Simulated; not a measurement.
# Pr2O2Br2MnN2C2Se2, PBE: a self-consistent calculation at fixed positions

Program: an electronic-structure code (development build), plane waves with its own PAW datasets. The cell is a stack of two films. It was generated, and needn't be a real material.

## Input

Lengths are in Å, energies in eV and positions fractional. Keys for the starting density, mixing and convergence are left out.

```yaml
crystal:
  lattice:
    - [3.973851, -0.035258, -0.032565]
    - [-1.045113, 6.576526, -0.046729]
    - [-0.081511, -0.08487, 10.151802]
  atoms:
    - { symbol: Pr, position: [0.153668, 0.641892, 0.113888] }
    - { symbol: Pr, position: [0.653816, 0.295418, 0.349957] }
    - { symbol: O, position: [0.165187, 0.485299, 0.347] }
    - { symbol: O, position: [0.643334, 0.463089, 0.116091] }
    - { symbol: Br, position: [0.156104, 0.109746, 0.115992] }
    - { symbol: Br, position: [0.648599, 0.835101, 0.354887] }
    - { symbol: Mn, position: [0.003082, 0.896346, 0.729759] }
    - { symbol: "N", position: [0.827175, 0.544535, 0.634629] }
    - { symbol: "N", position: [0.159299, 0.237542, 0.81105] }
    - { symbol: C, position: [0.723367, 0.330519, 0.608549] }
    - { symbol: C, position: [0.257269, 0.456162, 0.856671] }
    - { symbol: Se, position: [0.590797, 0.054929, 0.580392] }
    - { symbol: Se, position: [0.407521, 0.726379, 0.872376] }
kpoints:
  mp_grid: { grid: [5, 3, 2], shift: [0.5, 0.0, 0.0] }
magnetization:
  spin_polarized: false
scf:
  occupations: { method: fermi_dirac }
  lower_state_search: "off"
hamiltonian:
  pseudopotentials: { kind: paw }
  xc: pbe
basis:
  ecutwfc: 420
```

## Result

- Free energy: -36674.1575 eV per cell, -2821.0890 eV per atom (its zero depends on the PAW datasets)
- Energy extrapolated to zero smearing: -36673.6446 eV per cell
- Valence electrons: 117
- k-points at the start of the run: 16
- Spin: not polarised

Electrons near each atom are the smooth valence density's integral over a sphere (radii in Å: Pr 1.40, O 0.95, Br 1.40, Mn 1.40, N 1.02, C 1.06, Se 1.40). The spheres may overlap, only waves up to 11 Å⁻¹ are summed, and the values aren't ionic charges.

| Atom | Electrons |
|---|---|
| Pr 1 | 10.44 |
| Pr 2 | 10.40 |
| O 3 | 5.56 |
| O 4 | 5.58 |
| Br 5 | 6.06 |
| Br 6 | 6.10 |
| Mn 7 | 13.99 |
| N 8 | 4.66 |
| N 9 | 4.56 |
| C 10 | 3.95 |
| C 11 | 3.80 |
| Se 12 | 15.27 |
| Se 13 | 15.36 |

Long-wave Fourier components of the smooth valence density, as its integral over the cell times exp(-iG·r), in electrons:

| h k l | d, Å | Re | Im |
|---|---|---|---|
| 0 0 1 | 10.150 | -2.68 | 10.6 |
| 0 1 0 | 6.566 | -0.12 | 7.87 |
| 0 1 -1 | 5.556 | -2.16 | -1.40 |
| 0 1 1 | 5.471 | -26.6 | 35.0 |
| 0 0 2 | 5.075 | -12.9 | -3.28 |
| 0 1 -2 | 4.049 | 4.86 | 4.48 |
| 0 1 2 | 3.983 | -7.43 | -15.2 |
| 1 0 0 | 3.919 | -6.45 | -0.71 |
| 1 0 -1 | 3.679 | 1.90 | -27.2 |
| 1 -1 0 | 3.641 | -12.9 | 2.92 |
| 1 0 1 | 3.633 | 7.81 | -21.0 |
| 1 -1 -1 | 3.436 | 14.1 | 0.36 |
| 1 -1 1 | 3.419 | 8.01 | 12.4 |
| 0 0 3 | 3.383 | -0.84 | -3.86 |

This state isn't known to be the ground state.
